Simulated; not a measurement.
# Ta4O10, PBE: a self-consistent calculation at fixed positions

Program: an electronic-structure code (development build), plane waves with its own PAW datasets. The cell is strained, with displaced atoms. It was generated, and needn't be a real material.

## Input

Lengths are in Å, energies in eV and positions fractional. Keys for the starting density, mixing and convergence are left out.

```yaml
crystal:
  lattice:
    - [6.49342317, 2.47044612, 0.00326993]
    - [6.48987022, -2.46108717, -0.01871341]
    - [1.38951218, -0.02326678, -5.45558468]
  atoms:
    - { symbol: Ta, position: [0.39037155, 0.89264731, 0.74513077] }
    - { symbol: Ta, position: [0.10421118, 0.60954133, 0.76051351] }
    - { symbol: Ta, position: [0.61726943, 0.1102739, 0.27221911] }
    - { symbol: Ta, position: [0.89753237, 0.38399758, 0.22464926] }
    - { symbol: O, position: [0.10368651, 0.89573911, 0.75079796] }
    - { symbol: O, position: [0.89243736, 0.11514009, 0.23782674] }
    - { symbol: O, position: [0.43591734, 0.35190965, 0.01808962] }
    - { symbol: O, position: [0.66551095, 0.55329437, 0.4822573] }
    - { symbol: O, position: [0.56376119, 0.6649406, 0.98668267] }
    - { symbol: O, position: [0.33436528, 0.4500021, 0.51541113] }
    - { symbol: O, position: [0.72051656, 0.87612713, 0.63119615] }
    - { symbol: O, position: [0.12424492, 0.27099858, 0.86163414] }
    - { symbol: O, position: [0.26941022, 0.12878765, 0.35573889] }
    - { symbol: O, position: [0.87203896, 0.73099599, 0.1376931] }
kpoints:
  mp_grid: { grid: [4, 4, 4], shift: [0.5, 0.5, 0.5] }
magnetization:
  spin_polarized: false
scf:
  occupations: { method: fermi_dirac, width: 0.0281 }
  lower_state_search: "off"
hamiltonian:
  pseudopotentials: { kind: paw }
  xc: pbe
basis:
  ecutwfc: 420
```

## Result

- Free energy: -45415.7909 eV per cell, -3243.9851 eV per atom (its zero depends on the PAW datasets)
- Energy extrapolated to zero smearing: -45415.7909 eV per cell
- Valence electrons: 112
- k-points at the start of the run: 32
- Spin: not polarised

Electrons near each atom are the smooth valence density's integral over a sphere (radii in Å: Ta 1.40, O 0.95). The spheres may overlap, only waves up to 11 Å⁻¹ are summed, and the values aren't ionic charges.

| Atom | Electrons |
|---|---|
| Ta 1 | 12.35 |
| Ta 2 | 12.22 |
| Ta 3 | 12.07 |
| Ta 4 | 12.27 |
| O 5 | 5.74 |
| O 6 | 5.84 |
| O 7 | 5.86 |
| O 8 | 5.85 |
| O 9 | 6.01 |
| O 10 | 5.96 |
| O 11 | 5.79 |
| O 12 | 5.81 |
| O 13 | 5.75 |
| O 14 | 5.74 |

Long-wave Fourier components of the smooth valence density, as its integral over the cell times exp(-iG·r), in electrons:

| h k l | d, Å | Re | Im |
|---|---|---|---|
| 1 1 0 | 6.289 | -10.6 | -0.56 |
| 0 0 1 | 5.454 | 0.98 | -0.37 |
| 1 1 1 | 4.743 | 0.20 | -2.70 |
| 1 0 0 | 4.597 | -0.17 | 0.38 |
| 0 1 0 | 4.585 | -1.32 | -0.38 |
| 0 1 1 | 3.694 | -27.9 | 0.06 |
| 1 1 -1 | 3.692 | 0.17 | -1.08 |
| 1 0 1 | 3.667 | 28.0 | -0.28 |
| 1 0 -1 | 3.380 | -18.7 | 0.03 |
| 0 1 -1 | 3.351 | 19.6 | -0.28 |
| 2 1 0 | 3.200 | 1.71 | -0.14 |
| 1 2 0 | 3.188 | 0.99 | -1.63 |
| 2 2 0 | 3.144 | -27.3 | 1.27 |
| 2 2 1 | 3.074 | -0.09 | 1.90 |

This state isn't known to be the ground state.
